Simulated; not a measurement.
# Pb3Ho, a composed functional: a self-consistent calculation at fixed positions

Program: an electronic-structure code (development build), plane waves with its own PAW datasets. The cell matches entry 1538903 of the Crystallography Open Database, at 1.015 times its volume per atom.

## Input

Lengths are in Å, energies in eV and positions fractional. Keys for the starting density, mixing and convergence are left out.

```yaml
crystal:
  lattice:
    - [4.82414723, 0.0, 0.0]
    - [0.0, 4.82414723, 0.0]
    - [0.0, 0.0, 4.82414723]
  atoms:
    - { symbol: Pb, position: [0.0, 0.5, 0.5] }
    - { symbol: Pb, position: [0.5, 0.0, 0.5] }
    - { symbol: Pb, position: [0.5, 0.5, 0.0] }
    - { symbol: Ho, position: [0.0, 0.0, 0.0] }
kpoints:
  mp_grid: { grid: [4, 4, 4], shift: [0.0, 0.0, 0.0] }
magnetization:
  spin_polarized: false
scf:
  occupations: { method: fermi_dirac }
  lower_state_search: "off"
hamiltonian:
  pseudopotentials: { kind: paw }
  xc:
    exchange: { pbe: { weight: 1.0, kappa: 0.51, mu: 0.1177 } }
    correlation: pbe
basis:
  ecutwfc: 420
```

## Result

- Free energy: -46351.5502 eV per cell, -11587.8876 eV per atom (its zero depends on the PAW datasets)
- Energy extrapolated to zero smearing: -46351.2110 eV per cell
- Valence electrons: 63
- k-points at the start of the run: 10
- Spin: not polarised

Electrons near each atom are the smooth valence density's integral over a sphere (radii in Å: Pb 1.40, Ho 1.40). The spheres may overlap, only waves up to 11 Å⁻¹ are summed, and the values aren't ionic charges.

| Atom | Electrons |
|---|---|
| Pb 1 | 12.04 |
| Pb 2 | 12.04 |
| Pb 3 | 12.04 |
| Ho 4 | 18.92 |

Long-wave Fourier components of the smooth valence density, as its integral over the cell times exp(-iG·r), in electrons:

| h k l | d, Å | Re | Im |
|---|---|---|---|
| 0 0 1 | 4.824 | 6.54 | 0.00 |
| 0 1 0 | 4.824 | 6.54 | 0.00 |
| 1 0 0 | 4.824 | 6.54 | 0.00 |
| 0 1 1 | 3.411 | 6.20 | 0.00 |
| 0 1 -1 | 3.411 | 6.20 | 0.00 |
| 1 0 1 | 3.411 | 6.20 | 0.00 |
| 1 0 -1 | 3.411 | 6.20 | 0.00 |
| 1 1 0 | 3.411 | 6.20 | 0.00 |
| 1 -1 0 | 3.411 | 6.20 | 0.00 |
| 1 1 1 | 2.785 | 33.4 | 0.00 |
| 1 1 -1 | 2.785 | 33.4 | 0.00 |
| 1 -1 1 | 2.785 | 33.4 | 0.00 |
| 1 -1 -1 | 2.785 | 33.4 | 0.00 |
| 0 0 2 | 2.412 | 28.6 | 0.00 |

This state isn't known to be the ground state.
